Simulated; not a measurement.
# LaS, a composed functional: a self-consistent calculation at fixed positions

Program: an electronic-structure code (development build), plane waves with its own PAW datasets. The cell is a known structure type with other elements put in, then strained and with its atoms displaced. It was generated, and needn't be a real material.

## Input

Lengths are in Å, energies in eV and positions fractional. Keys for the starting density, mixing and convergence are left out.

```yaml
crystal:
  lattice:
    - [3.807276, 0.083122, -0.041164]
    - [0.083122, 3.795962, -0.064927]
    - [-0.042371, -0.06683, 3.937828]
  atoms:
    - { symbol: La, position: [0.4772, 0.53648, 0.462754] }
    - { symbol: S, position: [0.980318, 0.958296, 0.044405] }
kpoints:
  mp_grid: { grid: [5, 5, 5], shift: [0.0, 0.0, 0.5] }
magnetization:
  spin_polarized: false
scf:
  occupations: { method: fermi_dirac, width: 0.0184 }
  lower_state_search: "off"
hamiltonian:
  pseudopotentials: { kind: paw }
  xc: { exchange: rpbe, correlation: pbe }
basis:
  ecutwfc: 420
```

## Result

- Free energy: -7168.4806 eV per cell, -3584.2403 eV per atom (its zero depends on the PAW datasets)
- Energy extrapolated to zero smearing: -7168.4790 eV per cell
- Valence electrons: 17
- k-points at the start of the run: 63
- Spin: not polarised

Electrons near each atom are the smooth valence density's integral over a sphere (radii in Å: La 1.40, S 1.32). The spheres may overlap, only waves up to 11 Å⁻¹ are summed, and the values aren't ionic charges.

| Atom | Electrons |
|---|---|
| La 1 | 8.18 |
| S 2 | 5.26 |

Long-wave Fourier components of the smooth valence density, as its integral over the cell times exp(-iG·r), in electrons:

| h k l | d, Å | Re | Im |
|---|---|---|---|
| 0 0 1 | 3.936 | -1.97 | -2.47 |
| 1 0 0 | 3.804 | -1.83 | -0.34 |
| 0 1 0 | 3.792 | -1.84 | 2.27 |
| 0 1 -1 | 2.777 | 5.05 | -0.36 |
| 1 0 -1 | 2.764 | 5.50 | 0.58 |
| 1 1 0 | 2.745 | 5.42 | 0.55 |
| 1 0 1 | 2.708 | 5.18 | 0.87 |
| 0 1 1 | 2.686 | 5.38 | -0.02 |
| 1 -1 0 | 2.629 | 4.83 | 0.83 |
| 1 1 -1 | 2.294 | -1.08 | 1.46 |
| 1 1 1 | 2.212 | -0.83 | -0.17 |
| 1 -1 1 | 2.195 | -0.63 | -1.51 |
| 1 -1 -1 | 2.177 | -0.82 | -0.12 |
| 0 0 2 | 1.968 | 1.82 | 0.25 |

This state isn't known to be the ground state.
